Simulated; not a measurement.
# NiF6Au, PBE +U: a self-consistent calculation at fixed positions

Program: an electronic-structure code (development build), plane waves with its own PAW datasets. The cell is a known structure type with other elements put in, then strained and with its atoms displaced. It was generated, and needn't be a real material.

## Input

Lengths are in Å, energies in eV and positions fractional. Keys for the starting density, mixing and convergence are left out.

```yaml
crystal:
  lattice:
    - [5.091075, 0.071844, -0.035977]
    - [-2.483319, 4.37679, 0.06046]
    - [-2.558075, 1.480343, 4.639595]
  atoms:
    - { symbol: Ni, position: [0.500342, 0.511965, 0.489909] }
    - { symbol: F, position: [0.244299, 0.110101, 0.751124] }
    - { symbol: F, position: [0.892324, 0.377569, 0.754723] }
    - { symbol: F, position: [0.629729, 0.77112, 0.751532] }
    - { symbol: F, position: [0.750359, 0.88866, 0.251048] }
    - { symbol: F, position: [0.09798, 0.608787, 0.248794] }
    - { symbol: F, position: [0.362888, 0.252644, 0.241701] }
    - { symbol: Au, position: [0.002606, 0.018663, 0.00257] }
kpoints:
  mp_grid: { grid: [4, 4, 4], shift: [0.0, 0.5, 0.5] }
magnetization:
  spin_polarized: false
scf:
  occupations: { method: fermi_dirac }
hamiltonian:
  pseudopotentials: { kind: paw }
  xc: pbe
  hubbard:
    projectors: all-electron-ortho-atomic
    sites: [{ species: Ni, l: d, u_eff: 4.22 }]
basis:
  ecutwfc: 420
```

## Result

- Free energy: -23829.1420 eV per cell, -2978.6427 eV per atom (its zero depends on the PAW datasets)
- Energy extrapolated to zero smearing: -23829.0725 eV per cell
- Valence electrons: 79
- k-points at the start of the run: 32
- Spin: not polarised

Electrons near each atom are the smooth valence density's integral over a sphere (radii in Å: Ni 1.38, F 0.96, Au 1.40). The spheres may overlap, only waves up to 11 Å⁻¹ are summed, and the values aren't ionic charges.

| Atom | Electrons |
|---|---|
| Ni 1 | 17.53 |
| F 2 | 6.66 |
| F 3 | 6.76 |
| F 4 | 6.68 |
| F 5 | 6.70 |
| F 6 | 6.67 |
| F 7 | 6.73 |
| Au 8 | 18.52 |

Eigenvalues of the Hubbard occupation matrices (for one spin):

- Ni 1 3d: 0.50 0.70 1.00 1.00 1.00

Long-wave Fourier components of the smooth valence density, as its integral over the cell times exp(-iG·r), in electrons:

| h k l | d, Å | Re | Im |
|---|---|---|---|
| 0 0 1 | 4.606 | -0.02 | -1.20 |
| 1 0 0 | 4.244 | 0.91 | -0.10 |
| 1 -1 -1 | 4.180 | -0.59 | 1.97 |
| 0 1 0 | 4.178 | 0.00 | -0.90 |
| 1 0 -1 | 3.754 | 31.9 | -0.91 |
| 0 1 1 | 3.752 | 31.3 | -1.06 |
| 1 -1 0 | 3.648 | 31.7 | 3.44 |
| 1 -1 -2 | 2.736 | 20.0 | 0.25 |
| 1 0 1 | 2.728 | 19.7 | 0.08 |
| 0 1 -1 | 2.694 | 19.6 | -4.23 |
| 1 1 0 | 2.578 | 6.43 | -2.15 |
| 2 -1 -1 | 2.545 | 10.3 | 0.69 |
| 1 -2 -1 | 2.515 | 7.12 | 2.64 |
| 0 1 2 | 2.363 | -3.99 | -1.71 |

This state isn't known to be the ground state.
